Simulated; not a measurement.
# ReHf, r2SCAN: a self-consistent calculation at fixed positions

Program: an electronic-structure code (development build), plane waves with its own PAW datasets. The cell is a known structure type with other elements put in, then strained and with its atoms displaced. It was generated, and needn't be a real material.

## Input

Lengths are in Å, energies in eV and positions fractional. Keys for the starting density, mixing and convergence are left out.

```yaml
crystal:
  lattice:
    - [3.27516, 0.015454, 0.012444]
    - [0.015454, 3.270495, -0.007922]
    - [0.012444, -0.007922, 3.259344]
  atoms:
    - { symbol: Re, position: [0.503907, 0.534632, 0.509709] }
    - { symbol: Hf, position: [0.971431, 0.044071, 0.059407] }
kpoints:
  mp_grid: { grid: [6, 6, 6], shift: [0.5, 0.0, 0.5] }
magnetization:
  spin_polarized: false
scf:
  occupations: { method: fermi_dirac }
  lower_state_search: "off"
hamiltonian:
  pseudopotentials: { kind: paw }
  xc: r2scan
basis:
  ecutwfc: 500
```

## Result

- Free energy: -26614.3529 eV per cell, -13307.1765 eV per atom (its zero depends on the PAW datasets)
- Energy extrapolated to zero smearing: -26614.3215 eV per cell
- Valence electrons: 41
- k-points at the start of the run: 108
- Spin: not polarised

Electrons near each atom are the smooth valence density's integral over a sphere (radii in Å: Re 1.40, Hf 1.40). The spheres may overlap, only waves up to 11 Å⁻¹ are summed, and the values aren't ionic charges.

| Atom | Electrons |
|---|---|
| Re 1 | 13.78 |
| Hf 2 | 24.30 |

Long-wave Fourier components of the smooth valence density, as its integral over the cell times exp(-iG·r), in electrons:

| h k l | d, Å | Re | Im |
|---|---|---|---|
| 1 0 0 | 3.275 | 9.08 | 3.53 |
| 0 1 0 | 3.270 | 8.89 | -3.09 |
| 0 0 1 | 3.259 | 8.11 | -6.18 |
| 1 1 0 | 2.325 | 19.8 | -2.80 |
| 1 0 1 | 2.319 | 19.8 | -3.23 |
| 0 1 -1 | 2.314 | 19.8 | 0.44 |
| 1 -1 0 | 2.303 | 18.3 | 7.30 |
| 0 1 1 | 2.303 | 16.8 | -10.1 |
| 1 0 -1 | 2.301 | 17.7 | 7.58 |
| 1 1 1 | 1.895 | 6.28 | -3.94 |
| 1 1 -1 | 1.891 | 6.95 | 3.80 |
| 1 -1 1 | 1.889 | 7.30 | 0.41 |
| 1 -1 -1 | 1.873 | 3.76 | 7.25 |
| 2 0 0 | 1.637 | 11.4 | 3.08 |

This state isn't known to be the ground state.
